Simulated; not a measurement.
# Rb2O10H2S2, PBE: a self-consistent calculation at fixed positions

Program: an electronic-structure code (development build), plane waves with its own PAW datasets. The cell is a known structure type with other elements put in, then strained and with its atoms displaced. It was generated, and needn't be a real material.

## Input

Lengths are in Å, energies in eV and positions fractional. Keys for the starting density, mixing and convergence are left out.

```yaml
crystal:
  lattice:
    - [2.501484, 4.191731, -0.028827]
    - [-2.483147, 4.181144, -0.230955]
    - [0.412943, -0.306415, 10.43097]
  atoms:
    - { symbol: Rb, position: [0.005339, 0.99017, 0.998582] }
    - { symbol: Rb, position: [0.008217, 0.995879, 0.501827] }
    - { symbol: O, position: [0.337, 0.331521, 0.43621] }
    - { symbol: O, position: [0.668562, 0.667672, 0.933241] }
    - { symbol: O, position: [0.331894, 0.33076, 0.073278] }
    - { symbol: O, position: [0.667412, 0.664307, 0.564736] }
    - { symbol: H, position: [0.321619, 0.341763, 0.249143] }
    - { symbol: H, position: [0.674265, 0.667627, 0.751807] }
    - { symbol: O, position: [0.804107, 0.810348, 0.252141] }
    - { symbol: O, position: [0.192532, 0.626584, 0.746549] }
    - { symbol: O, position: [0.381322, 0.815099, 0.248515] }
    - { symbol: O, position: [0.183334, 0.189589, 0.749052] }
    - { symbol: O, position: [0.820558, 0.375377, 0.251524] }
    - { symbol: O, position: [0.625357, 0.191324, 0.750223] }
    - { symbol: S, position: [0.659161, 0.671202, 0.250672] }
    - { symbol: S, position: [0.334853, 0.33471, 0.750287] }
kpoints:
  mp_grid: { grid: [4, 4, 2], shift: [0.5, 0.0, 0.0] }
magnetization:
  spin_polarized: false
scf:
  occupations: { method: fermi_dirac }
  lower_state_search: "off"
hamiltonian:
  pseudopotentials: { kind: paw }
  xc: pbe
basis:
  ecutwfc: 420
```

## Result

- Free energy: -14008.8340 eV per cell, -875.5521 eV per atom (its zero depends on the PAW datasets)
- Energy extrapolated to zero smearing: -14008.5467 eV per cell
- Valence electrons: 92
- k-points at the start of the run: 16
- Spin: not polarised

Electrons near each atom are the smooth valence density's integral over a sphere (radii in Å: Rb 1.40, O 0.95, H 0.66, S 1.32). The spheres may overlap, only waves up to 11 Å⁻¹ are summed, and the values aren't ionic charges.

| Atom | Electrons |
|---|---|
| Rb 1 | 7.48 |
| Rb 2 | 7.48 |
| O 3 | 5.24 |
| O 4 | 5.25 |
| O 5 | 5.25 |
| O 6 | 5.24 |
| H 7 | 0.36 |
| H 8 | 0.36 |
| O 9 | 6.43 |
| O 10 | 6.28 |
| O 11 | 6.40 |
| O 12 | 6.31 |
| O 13 | 6.25 |
| O 14 | 6.29 |
| S 15 | 13.40 |
| S 16 | 12.81 |

Long-wave Fourier components of the smooth valence density, as its integral over the cell times exp(-iG·r), in electrons:

| h k l | d, Å | Re | Im |
|---|---|---|---|
| 0 0 1 | 10.391 | -0.41 | -0.03 |
| 0 0 2 | 5.196 | -14.9 | -0.45 |
| 1 0 0 | 4.289 | -2.38 | -0.31 |
| 0 1 0 | 4.259 | -2.17 | 0.49 |
| 1 1 0 | 4.181 | -2.59 | -0.64 |
| 0 1 -1 | 4.086 | -8.96 | 0.38 |
| 1 0 1 | 4.019 | 9.24 | 0.57 |
| 1 1 -1 | 3.963 | 9.19 | -1.22 |
| 1 0 -1 | 3.912 | -8.90 | -0.34 |
| 0 1 1 | 3.810 | 9.12 | 0.17 |
| 1 1 1 | 3.800 | -9.25 | 1.36 |
| 0 1 -2 | 3.468 | 6.87 | 0.31 |
| 0 0 3 | 3.464 | -0.41 | 0.26 |
| 1 0 2 | 3.371 | 5.29 | -0.18 |

This state isn't known to be the ground state.
